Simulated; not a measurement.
# Pd4Sb4Te4, a composed functional: a self-consistent calculation at fixed positions

Program: an electronic-structure code (development build), plane waves with its own PAW datasets. The cell is strained, with displaced atoms. It was generated, and needn't be a real material.

## Input

Lengths are in Å, energies in eV and positions fractional. Keys for the starting density, mixing and convergence are left out.

```yaml
crystal:
  lattice:
    - [6.518934, -0.088562, -0.165061]
    - [-0.088562, 6.815246, 0.005453]
    - [-0.165061, 0.005453, 6.654504]
  atoms:
    - { symbol: Pd, position: [0.045, 0.989944, 0.954888] }
    - { symbol: Pd, position: [0.520711, 0.00357, 0.469458] }
    - { symbol: Pd, position: [0.475469, 0.513704, 0.975711] }
    - { symbol: Pd, position: [0.012625, 0.483978, 0.498063] }
    - { symbol: Sb, position: [0.59025, 0.621514, 0.623379] }
    - { symbol: Sb, position: [0.847282, 0.351922, 0.157937] }
    - { symbol: Sb, position: [0.140884, 0.864309, 0.371741] }
    - { symbol: Sb, position: [0.377457, 0.183949, 0.898929] }
    - { symbol: Te, position: [0.382487, 0.380094, 0.364075] }
    - { symbol: Te, position: [0.163383, 0.60282, 0.899188] }
    - { symbol: Te, position: [0.876451, 0.105782, 0.595607] }
    - { symbol: Te, position: [0.672775, 0.856472, 0.138912] }
kpoints:
  mp_grid: { grid: [3, 3, 3], shift: [0.0, 0.0, 0.0] }
magnetization:
  spin_polarized: false
scf:
  occupations: { method: fermi_dirac, width: 0.1045 }
  lower_state_search: "off"
hamiltonian:
  pseudopotentials: { kind: paw }
  xc: { exchange: { b88: 0.25, pbe: 0.75 }, correlation: pbesol }
basis:
  ecutwfc: 420
```

## Result

- Free energy: -81922.3740 eV per cell, -6826.8645 eV per atom (its zero depends on the PAW datasets)
- Energy extrapolated to zero smearing: -81922.2544 eV per cell
- Valence electrons: 196
- k-points at the start of the run: 14
- Spin: not polarised

Electrons near each atom are the smooth valence density's integral over a sphere (radii in Å: Pd 1.40, Sb 1.40, Te 1.40). The spheres may overlap, only waves up to 11 Å⁻¹ are summed, and the values aren't ionic charges.

| Atom | Electrons |
|---|---|
| Pd 1 | 17.30 |
| Pd 2 | 17.41 |
| Pd 3 | 17.96 |
| Pd 4 | 17.29 |
| Sb 5 | 13.09 |
| Sb 6 | 12.98 |
| Sb 7 | 13.02 |
| Sb 8 | 13.16 |
| Te 9 | 14.18 |
| Te 10 | 14.43 |
| Te 11 | 14.17 |
| Te 12 | 14.07 |

Long-wave Fourier components of the smooth valence density, as its integral over the cell times exp(-iG·r), in electrons:

| h k l | d, Å | Re | Im |
|---|---|---|---|
| 0 1 0 | 6.813 | -4.95 | -1.93 |
| 0 0 1 | 6.648 | -1.73 | -4.84 |
| 1 0 0 | 6.511 | -4.57 | -6.89 |
| 1 0 -1 | 4.773 | -9.49 | -11.7 |
| 1 -1 0 | 4.771 | 8.44 | 10.5 |
| 0 1 1 | 4.760 | -5.02 | -0.27 |
| 0 1 -1 | 4.757 | -4.29 | 5.74 |
| 1 1 0 | 4.646 | 9.31 | 9.76 |
| 1 0 1 | 4.540 | 5.11 | -7.75 |
| 1 -1 -1 | 3.946 | 32.8 | -17.3 |
| 1 1 -1 | 3.873 | 22.2 | -5.49 |
| 1 -1 1 | 3.810 | 25.8 | 3.88 |
| 1 1 1 | 3.747 | 21.9 | 12.3 |
| 0 2 0 | 3.407 | 43.9 | 3.87 |

This state isn't known to be the ground state.
